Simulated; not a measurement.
# O8Ge4, LDA: a self-consistent calculation at fixed positions

Program: an electronic-structure code (development build), plane waves with its own PAW datasets. The cell matches entry 1525833 of the Crystallography Open Database, at 0.981 times its volume per atom.

## Input

Lengths are in Å, energies in eV and positions fractional. Keys for the starting density, mixing and convergence are left out.

```yaml
crystal:
  lattice:
    - [4.55037689, 0.0, 0.0]
    - [0.0, 4.06982084, 0.0]
    - [0.0, 0.0, 5.05597432]
  atoms:
    - { symbol: O, position: [0.2394, 0.892, 0.4221] }
    - { symbol: O, position: [0.2606, 0.608, 0.9221] }
    - { symbol: O, position: [0.7394, 0.608, 0.5779] }
    - { symbol: O, position: [0.7606, 0.892, 0.0779] }
    - { symbol: O, position: [0.7606, 0.108, 0.5779] }
    - { symbol: O, position: [0.7394, 0.392, 0.0779] }
    - { symbol: O, position: [0.2606, 0.392, 0.4221] }
    - { symbol: O, position: [0.2394, 0.108, 0.9221] }
    - { symbol: Ge, position: [0.5, 0.6613, 0.25] }
    - { symbol: Ge, position: [0.0, 0.8387, 0.75] }
    - { symbol: Ge, position: [0.5, 0.3387, 0.75] }
    - { symbol: Ge, position: [0.0, 0.1613, 0.25] }
kpoints:
  mp_grid: { grid: [4, 5, 4], shift: [0.0, 0.5, 0.5] }
magnetization:
  spin_polarized: false
scf:
  occupations: { method: cold, width: 0.0967 }
hamiltonian:
  pseudopotentials: { kind: paw }
  xc: lda
basis:
  ecutwfc: 420
```

## Result

- Free energy: -21293.5909 eV per cell, -1774.4659 eV per atom (its zero depends on the PAW datasets)
- Energy extrapolated to zero smearing: -21293.5909 eV per cell
- Valence electrons: 104
- k-points at the start of the run: 18
- Spin: not polarised

Electrons near each atom are the smooth valence density's integral over a sphere (radii in Å: O 0.95, Ge 1.40). The spheres may overlap, only waves up to 11 Å⁻¹ are summed, and the values aren't ionic charges.

| Atom | Electrons |
|---|---|
| O 1 | 5.98 |
| O 2 | 5.98 |
| O 3 | 5.98 |
| O 4 | 5.98 |
| O 5 | 5.98 |
| O 6 | 5.98 |
| O 7 | 5.98 |
| O 8 | 5.98 |
| Ge 9 | 15.49 |
| Ge 10 | 15.49 |
| Ge 11 | 15.49 |
| Ge 12 | 15.49 |

Long-wave Fourier components of the smooth valence density, as the integral over the cell of the density times exp(-iG·r), in electrons:

| h k l | d, Å | Re | Im |
|---|---|---|---|
| 1 1 0 | 3.034 | 22.1 | 0.00 |
| 1 -1 0 | 3.034 | 22.1 | 0.00 |
| 1 1 1 | 2.601 | -29.0 | 0.00 |
| 1 1 -1 | 2.601 | 29.0 | 0.00 |
| 1 -1 1 | 2.601 | 29.0 | 0.00 |
| 1 -1 -1 | 2.601 | -29.0 | 0.00 |
| 0 0 2 | 2.528 | -16.8 | 0.00 |
| 2 0 0 | 2.275 | 3.61 | 0.00 |
| 1 0 2 | 2.210 | 23.4 | 0.00 |
| 1 0 -2 | 2.210 | -23.4 | 0.00 |
| 0 2 0 | 2.035 | -7.75 | 0.00 |
| 1 1 2 | 1.942 | -14.7 | 0.00 |
| 1 1 -2 | 1.942 | -14.7 | 0.00 |
| 1 -1 2 | 1.942 | -14.7 | 0.00 |

This state isn't known to be the ground state.
